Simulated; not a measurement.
# SiGe3N, r2SCAN: a self-consistent calculation at fixed positions

Program: an electronic-structure code (development build), plane waves with its own PAW datasets. The cell is a known structure type with other elements put in, at an estimated volume. It was generated, and needn't be a real material.

## Input

Lengths are in Å, energies in eV and positions fractional. Keys for the starting density, mixing and convergence are left out.

```yaml
crystal:
  lattice:
    - [4.048318, 0.0, 0.0]
    - [0.0, 4.048318, 0.0]
    - [0.0, 0.0, 4.048318]
  atoms:
    - { symbol: Si, position: [0.0, 0.0, 0.0] }
    - { symbol: Ge, position: [0.0, 0.5, 0.5] }
    - { symbol: Ge, position: [0.5, 0.0, 0.5] }
    - { symbol: Ge, position: [0.5, 0.5, 0.0] }
    - { symbol: "N", position: [0.5, 0.5, 0.5] }
kpoints:
  mp_grid: { grid: [5, 5, 5], shift: [0.5, 0.5, 0.5] }
magnetization:
  spin_polarized: false
scf:
  occupations: { method: fermi_dirac }
  lower_state_search: "off"
hamiltonian:
  pseudopotentials: { kind: paw }
  xc: r2scan
basis:
  ecutwfc: 500
```

## Result

- Free energy: -13926.7909 eV per cell, -2785.3582 eV per atom (its zero depends on the PAW datasets)
- Energy extrapolated to zero smearing: -13926.7352 eV per cell
- Valence electrons: 51
- k-points at the start of the run: 10
- Spin: not polarised

Electrons near each atom are the smooth valence density's integral over a sphere (radii in Å: Si 1.40, Ge 1.40, N 1.02). The spheres may overlap, only waves up to 11 Å⁻¹ are summed, and the values aren't ionic charges.

| Atom | Electrons |
|---|---|
| Si 1 | 3.00 |
| Ge 2 | 13.17 |
| Ge 3 | 13.17 |
| Ge 4 | 13.17 |
| N 5 | 5.18 |

Long-wave Fourier components of the smooth valence density, as its integral over the cell times exp(-iG·r), in electrons:

| h k l | d, Å | Re | Im |
|---|---|---|---|
| 0 0 1 | 4.048 | -13.1 | 0.00 |
| 0 1 0 | 4.048 | -13.1 | 0.00 |
| 1 0 0 | 4.048 | -13.1 | 0.00 |
| 0 1 1 | 2.863 | -5.25 | 0.00 |
| 0 1 -1 | 2.863 | -5.25 | 0.00 |
| 1 0 1 | 2.863 | -5.25 | 0.00 |
| 1 0 -1 | 2.863 | -5.25 | 0.00 |
| 1 1 0 | 2.863 | -5.25 | 0.00 |
| 1 -1 0 | 2.863 | -5.25 | 0.00 |
| 1 1 1 | 2.337 | 22.2 | 0.00 |
| 1 1 -1 | 2.337 | 22.2 | 0.00 |
| 1 -1 1 | 2.337 | 22.2 | 0.00 |
| 1 -1 -1 | 2.337 | 22.2 | 0.00 |
| 0 0 2 | 2.024 | 24.3 | 0.00 |

This state isn't known to be the ground state.
